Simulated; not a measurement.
# S8Sc3BiMn2, a composed functional: a self-consistent calculation at fixed positions

Program: an electronic-structure code (development build), plane waves with its own PAW datasets. The cell is a crystal's, with a point defect. It was generated, and needn't be a real material.

## Input

Lengths are in Å, energies in eV and positions fractional. Keys for the starting density, mixing and convergence are left out.

```yaml
crystal:
  lattice:
    - [-0.061426, 5.316628, 5.325762]
    - [5.31453, -0.066257, 5.330593]
    - [5.298131, 5.30506, -0.049858]
  atoms:
    - { symbol: S, position: [0.273171, 0.234595, 0.267838] }
    - { symbol: S, position: [0.278561, 0.72392, 0.743411] }
    - { symbol: S, position: [0.256846, 0.256858, 0.721873] }
    - { symbol: S, position: [0.737859, 0.285191, 0.735288] }
    - { symbol: S, position: [0.72929, 0.245918, 0.243427] }
    - { symbol: S, position: [0.740166, 0.746724, 0.755831] }
    - { symbol: S, position: [0.250128, 0.719608, 0.255909] }
    - { symbol: S, position: [0.749397, 0.744738, 0.279517] }
    - { symbol: Sc, position: [0.48734, 0.51624, 0.504333] }
    - { symbol: Sc, position: [0.992987, 0.502646, 0.502142] }
    - { symbol: Bi, position: [0.484658, 0.484563, 0.010536] }
    - { symbol: Sc, position: [0.494068, 0.980878, 0.491321] }
    - { symbol: Mn, position: [0.127255, 0.109947, 0.126806] }
    - { symbol: Mn, position: [0.874737, 0.872271, 0.873384] }
kpoints:
  mp_grid: { grid: [3, 3, 3], shift: [0.5, 0.0, 0.0] }
magnetization:
  spin_polarized: false
scf:
  occupations: { method: fermi_dirac }
  lower_state_search: "off"
hamiltonian:
  pseudopotentials: { kind: paw }
  xc: { exchange: rpw86, correlation: lyp }
basis:
  ecutwfc: 420
```

## Result

- Free energy: -34135.1759 eV per cell, -2438.2269 eV per atom (its zero depends on the PAW datasets)
- Energy extrapolated to zero smearing: -34134.8655 eV per cell
- Valence electrons: 126
- k-points at the start of the run: 14
- Spin: not polarised

Electrons near each atom are the smooth valence density's integral over a sphere (radii in Å: S 1.32, Sc 1.40, Bi 1.40, Mn 1.40). The spheres may overlap, only waves up to 11 Å⁻¹ are summed, and the values aren't ionic charges.

| Atom | Electrons |
|---|---|
| S 1 | 5.53 |
| S 2 | 5.55 |
| S 3 | 5.39 |
| S 4 | 5.47 |
| S 5 | 5.41 |
| S 6 | 5.41 |
| S 7 | 5.49 |
| S 8 | 5.50 |
| Sc 9 | 9.62 |
| Sc 10 | 9.62 |
| Bi 11 | 12.96 |
| Sc 12 | 9.70 |
| Mn 13 | 14.10 |
| Mn 14 | 14.14 |

Long-wave Fourier components of the smooth valence density, as its integral over the cell times exp(-iG·r), in electrons:

| h k l | d, Å | Re | Im |
|---|---|---|---|
| 0 1 0 | 6.205 | -4.61 | 2.08 |
| 1 0 0 | 6.198 | -5.88 | -1.84 |
| 0 0 1 | 6.179 | 0.63 | -0.89 |
| 1 1 1 | 6.103 | 6.74 | 3.13 |
| 1 1 0 | 5.353 | 3.42 | 1.41 |
| 1 0 1 | 5.343 | -3.40 | 1.05 |
| 0 1 1 | 5.337 | -2.19 | -4.38 |
| 1 -1 0 | 3.804 | 25.7 | -0.29 |
| 0 1 -1 | 3.801 | 21.4 | 0.38 |
| 1 0 -1 | 3.795 | 21.4 | -0.55 |
| 1 2 1 | 3.763 | -25.6 | -4.25 |
| 2 1 1 | 3.762 | -25.3 | -4.73 |
| 1 1 2 | 3.748 | -21.1 | -6.01 |
| 1 -1 1 | 3.242 | 27.8 | -1.93 |

This state isn't known to be the ground state.
